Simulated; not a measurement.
# As2Rh2La2, r2SCAN: a self-consistent calculation at fixed positions

Program: an electronic-structure code (development build), plane waves with its own PAW datasets. The cell matches entry 1532308 of the Crystallography Open Database, at 1.033 times its volume per atom.

## Input

Lengths are in Å, energies in eV and positions fractional. Keys for the starting density, mixing and convergence are left out.

```yaml
crystal:
  lattice:
    - [0.0, 4.232931, 0.0]
    - [4.232931, 0.0, 0.0]
    - [2.116466, 2.116466, -7.557001]
  atoms:
    - { symbol: As, position: [0.0, 0.0, 0.0] }
    - { symbol: As, position: [0.75, 0.25, 0.5] }
    - { symbol: Rh, position: [0.16511, 0.16511, 0.66978] }
    - { symbol: Rh, position: [0.91511, 0.41511, 0.16978] }
    - { symbol: La, position: [0.5808, 0.5808, 0.8384] }
    - { symbol: La, position: [0.3308, 0.8308, 0.3384] }
kpoints:
  mp_grid: { grid: [5, 5, 3], shift: [0.5, 0.5, 0.5] }
magnetization:
  spin_polarized: false
scf:
  occupations: { method: fermi_dirac }
  lower_state_search: "off"
hamiltonian:
  pseudopotentials: { kind: paw }
  xc: r2scan
basis:
  ecutwfc: 500
```

## Result

- Free energy: -35096.8047 eV per cell, -5849.4674 eV per atom (its zero depends on the PAW datasets)
- Energy extrapolated to zero smearing: -35096.7542 eV per cell
- Valence electrons: 86
- k-points at the start of the run: 24
- Spin: not polarised

Electrons near each atom are the smooth valence density's integral over a sphere (radii in Å: As 1.40, Rh 1.40, La 1.40). The spheres may overlap, only waves up to 11 Å⁻¹ are summed, and the values aren't ionic charges.

| Atom | Electrons |
|---|---|
| As 1 | 14.37 |
| As 2 | 14.37 |
| Rh 3 | 16.42 |
| Rh 4 | 16.42 |
| La 5 | 8.15 |
| La 6 | 8.15 |

Long-wave Fourier components of the smooth valence density, as its integral over the cell times exp(-iG·r), in electrons:

| h k l | d, Å | Re | Im |
|---|---|---|---|
| 0 1 1 | 4.076 | 4.94 | 21.7 |
| 1 0 1 | 4.076 | 21.7 | -4.94 |
| 0 1 0 | 4.076 | 4.94 | -21.7 |
| 1 0 0 | 4.076 | 21.7 | 4.94 |
| 0 0 2 | 3.779 | 4.61 | -11.5 |
| 0 1 -1 | 3.241 | -5.23 | 3.05 |
| 0 1 2 | 3.241 | -5.23 | -3.05 |
| 1 0 2 | 3.241 | 3.05 | -5.23 |
| 1 0 -1 | 3.241 | 3.05 | 5.23 |
| 1 1 0 | 2.783 | 13.0 | -23.5 |
| 1 -1 1 | 2.783 | 13.0 | 23.5 |
| 1 -1 -1 | 2.783 | 13.0 | -23.5 |
| 1 1 2 | 2.783 | 13.0 | 23.5 |
| 1 0 3 | 2.460 | 5.56 | -24.2 |

This state isn't known to be the ground state.
